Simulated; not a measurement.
# Eu2, PBE: a self-consistent calculation at fixed positions

Program: an electronic-structure code (development build), plane waves with its own PAW datasets. The cell matches entry 9008534 of the Crystallography Open Database, at 0.977 times its volume per atom.

## Input

Lengths are in Å, energies in eV and positions fractional. Keys for the starting density, mixing and convergence are left out.

```yaml
crystal:
  lattice:
    - [-4.51546914, 4.51546914, 4.51546914]
    - [2.25773457, -2.25773457, 2.25773457]
    - [2.25773457, 2.25773457, -2.25773457]
  atoms:
    - { symbol: Eu, position: [0.0, 0.0, 0.0] }
    - { symbol: Eu, position: [0.5, 0.0, 0.0] }
kpoints:
  mp_grid: { grid: [3, 6, 6], shift: [0.5, 0.0, 0.0] }
magnetization:
  spin_polarized: true
scf:
  occupations: { method: cold, width: 0.0177 }
hamiltonian:
  pseudopotentials: { kind: paw }
  xc: pbe
basis:
  ecutwfc: 420
```

## Result

- Free energy: -17532.9137 eV per cell, -8766.4568 eV per atom (its zero depends on the PAW datasets)
- Energy extrapolated to zero smearing: -17532.9136 eV per cell
- Valence electrons: 34
- k-points at the start of the run: 56 (the crystal's symmetry wasn't imposed)
- Spin: collinear
- Total spin moment of the cell: about 14.4 μB

Electrons near each atom are the smooth valence density's integral over a sphere (radii in Å: Eu 1.40). The spheres may overlap, only waves up to 11 Å⁻¹ are summed, and the values aren't ionic charges. The spin moments are the program's own, from other spheres that don't overlap.

| Atom | Electrons | Spin moment, μB |
|---|---|---|
| Eu 1 | 14.75 | 7.01 |
| Eu 2 | 14.75 | 7.01 |

Long-wave Fourier components of the smooth valence density, as its integral over the cell times exp(-iG·r), in electrons:

| h k l | d, Å | Re | Im |
|---|---|---|---|
| 0 0 1 | 3.193 | 20.4 | 0.00 |
| 0 1 0 | 3.193 | 20.4 | 0.00 |
| 0 1 -1 | 3.193 | 20.4 | 0.00 |
| 2 0 0 | 3.193 | 20.4 | 0.00 |
| 2 0 -1 | 3.193 | 20.4 | 0.00 |
| 2 -1 0 | 3.193 | 20.4 | 0.00 |
| 2 1 -1 | 2.258 | 14.6 | 0.00 |
| 2 -1 1 | 2.258 | 14.6 | 0.00 |
| 2 -1 -1 | 2.258 | 14.6 | 0.00 |
| 0 1 1 | 1.843 | 10.5 | 0.00 |
| 0 1 -2 | 1.843 | 10.5 | 0.00 |
| 0 2 -1 | 1.843 | 10.5 | 0.00 |
| 2 0 1 | 1.843 | 10.5 | 0.00 |
| 2 0 -2 | 1.843 | 10.5 | 0.00 |

This state isn't known to be the ground state.
